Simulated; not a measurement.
# Hf, PBE: a self-consistent calculation at fixed positions

Program: an electronic-structure code (development build), plane waves with its own PAW datasets. The cell matches entry 1534929 of the Crystallography Open Database, at 1.040 times its volume per atom.

## Input

Lengths are in Å, energies in eV and positions fractional. Keys for the starting density, mixing and convergence are left out.

```yaml
crystal:
  lattice:
    - [0.0, 2.249572, 2.249572]
    - [2.249572, 0.0, 2.249572]
    - [2.249572, 2.249572, 0.0]
  atoms:
    - { symbol: Hf, position: [0.0, 0.0, 0.0] }
kpoints:
  mp_grid: { grid: [7, 7, 7], shift: [0.0, 0.0, 0.0] }
magnetization:
  spin_polarized: false
scf:
  occupations: { method: fermi_dirac }
  lower_state_search: "off"
hamiltonian:
  pseudopotentials: { kind: paw }
  xc: pbe
basis:
  ecutwfc: 420
```

## Result

- Free energy: -15721.3102 eV per cell, -15721.3102 eV per atom (its zero depends on the PAW datasets)
- Energy extrapolated to zero smearing: -15721.2835 eV per cell
- Valence electrons: 26
- k-points at the start of the run: 20
- Spin: not polarised

Electrons near each atom are the smooth valence density's integral over a sphere (radii in Å: Hf 1.40). The spheres may overlap, only waves up to 11 Å⁻¹ are summed, and the values aren't ionic charges.

| Atom | Electrons |
|---|---|
| Hf 1 | 23.98 |

Long-wave Fourier components of the smooth valence density, as its integral over the cell times exp(-iG·r), in electrons:

| h k l | d, Å | Re | Im |
|---|---|---|---|
| 0 0 1 | 2.598 | 15.6 | 0.00 |
| 0 1 0 | 2.598 | 15.6 | 0.00 |
| 1 0 0 | 2.598 | 15.6 | 0.00 |
| 1 1 1 | 2.598 | 15.6 | 0.00 |
| 0 1 1 | 2.250 | 13.8 | 0.00 |
| 1 0 1 | 2.250 | 13.8 | 0.00 |
| 1 1 0 | 2.250 | 13.8 | 0.00 |
| 1 1 2 | 1.591 | 8.80 | 0.00 |
| 1 2 1 | 1.591 | 8.80 | 0.00 |
| 1 -1 0 | 1.591 | 8.80 | 0.00 |
| 2 1 1 | 1.591 | 8.80 | 0.00 |
| 0 1 -1 | 1.591 | 8.80 | 0.00 |
| 1 0 -1 | 1.591 | 8.80 | 0.00 |
| 0 1 2 | 1.357 | 6.26 | 0.00 |

This state isn't known to be the ground state.
